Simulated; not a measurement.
# F12Ag2Pd2, r2SCAN: a self-consistent calculation at fixed positions

Program: an electronic-structure code (development build), plane waves with its own PAW datasets. The cell is strained, with displaced atoms. It was generated, and needn't be a real material.

## Input

Lengths are in Å, energies in eV and positions fractional. Keys for the starting density, mixing and convergence are left out.

```yaml
crystal:
  lattice:
    - [2.508098, 4.310545, -0.02508]
    - [-5.196195, -0.015315, 0.000539]
    - [-2.349225, -1.321246, 9.651518]
  atoms:
    - { symbol: F, position: [0.390926, 0.996551, 0.123073] }
    - { symbol: F, position: [0.677698, 0.053408, 0.893207] }
    - { symbol: F, position: [0.04696, 0.466313, 0.366758] }
    - { symbol: F, position: [0.993157, 0.548926, 0.63039] }
    - { symbol: Ag, position: [0.413399, 0.432795, 0.505834] }
    - { symbol: F, position: [0.786232, 0.903005, 0.355672] }
    - { symbol: F, position: [0.298056, 0.097586, 0.626171] }
    - { symbol: Ag, position: [0.994785, 0.973232, 0.008527] }
    - { symbol: F, position: [0.521098, 0.226302, 0.365012] }
    - { symbol: F, position: [0.582786, 0.86464, 0.647717] }
    - { symbol: F, position: [0.967654, 0.231217, 0.129559] }
    - { symbol: F, position: [0.958722, 0.668122, 0.868596] }
    - { symbol: F, position: [0.57407, 0.52131, 0.119747] }
    - { symbol: F, position: [0.343702, 0.454104, 0.85123] }
    - { symbol: Pd, position: [0.721289, 0.178731, 0.262751] }
    - { symbol: Pd, position: [0.309105, 0.815681, 0.774461] }
kpoints:
  mp_grid: { grid: [4, 4, 2], shift: [0.0, 0.0, 0.5] }
magnetization:
  spin_polarized: false
scf:
  occupations: { method: fermi_dirac }
  lower_state_search: "off"
hamiltonian:
  pseudopotentials: { kind: paw }
  xc: r2scan
basis:
  ecutwfc: 500
```

## Result

- Free energy: -38877.5121 eV per cell, -2429.8445 eV per atom (its zero depends on the PAW datasets)
- Energy extrapolated to zero smearing: -38877.3759 eV per cell
- Valence electrons: 158
- k-points at the start of the run: 16
- Spin: not polarised

Electrons near each atom are the smooth valence density's integral over a sphere (radii in Å: F 0.96, Ag 1.40, Pd 1.40). The spheres may overlap, only waves up to 11 Å⁻¹ are summed, and the values aren't ionic charges.

| Atom | Electrons |
|---|---|
| F 1 | 6.77 |
| F 2 | 6.77 |
| F 3 | 6.76 |
| F 4 | 6.62 |
| Ag 5 | 18.25 |
| F 6 | 6.89 |
| F 7 | 6.90 |
| Ag 8 | 18.12 |
| F 9 | 6.84 |
| F 10 | 6.66 |
| F 11 | 6.73 |
| F 12 | 6.68 |
| F 13 | 6.61 |
| F 14 | 6.66 |
| Pd 15 | 19.21 |
| Pd 16 | 17.98 |

Long-wave Fourier components of the smooth valence density, as the integral over the cell of the density times exp(-iG·r), in electrons:

| h k l | d, Å | Re | Im |
|---|---|---|---|
| 0 0 1 | 9.643 | 3.01 | -0.29 |
| 0 0 2 | 4.822 | -2.97 | 3.19 |
| 0 1 0 | 4.441 | 13.4 | -8.04 |
| 1 -1 -1 | 4.347 | -1.77 | 1.97 |
| 0 1 1 | 4.263 | -8.52 | 6.83 |
| 1 0 0 | 4.260 | -9.71 | -1.96 |
| 1 -1 0 | 4.247 | -5.69 | 4.83 |
| 1 0 -1 | 4.117 | -8.34 | 9.66 |
| 0 1 -1 | 3.838 | 58.9 | 13.1 |
| 1 -1 -2 | 3.729 | 56.3 | 2.42 |
| 1 0 1 | 3.709 | 51.7 | 3.62 |
| 1 -1 1 | 3.547 | 7.34 | -3.95 |
| 0 1 2 | 3.516 | -9.75 | -9.17 |
| 1 0 -2 | 3.442 | 16.1 | -10.8 |

This state isn't known to be the ground state.
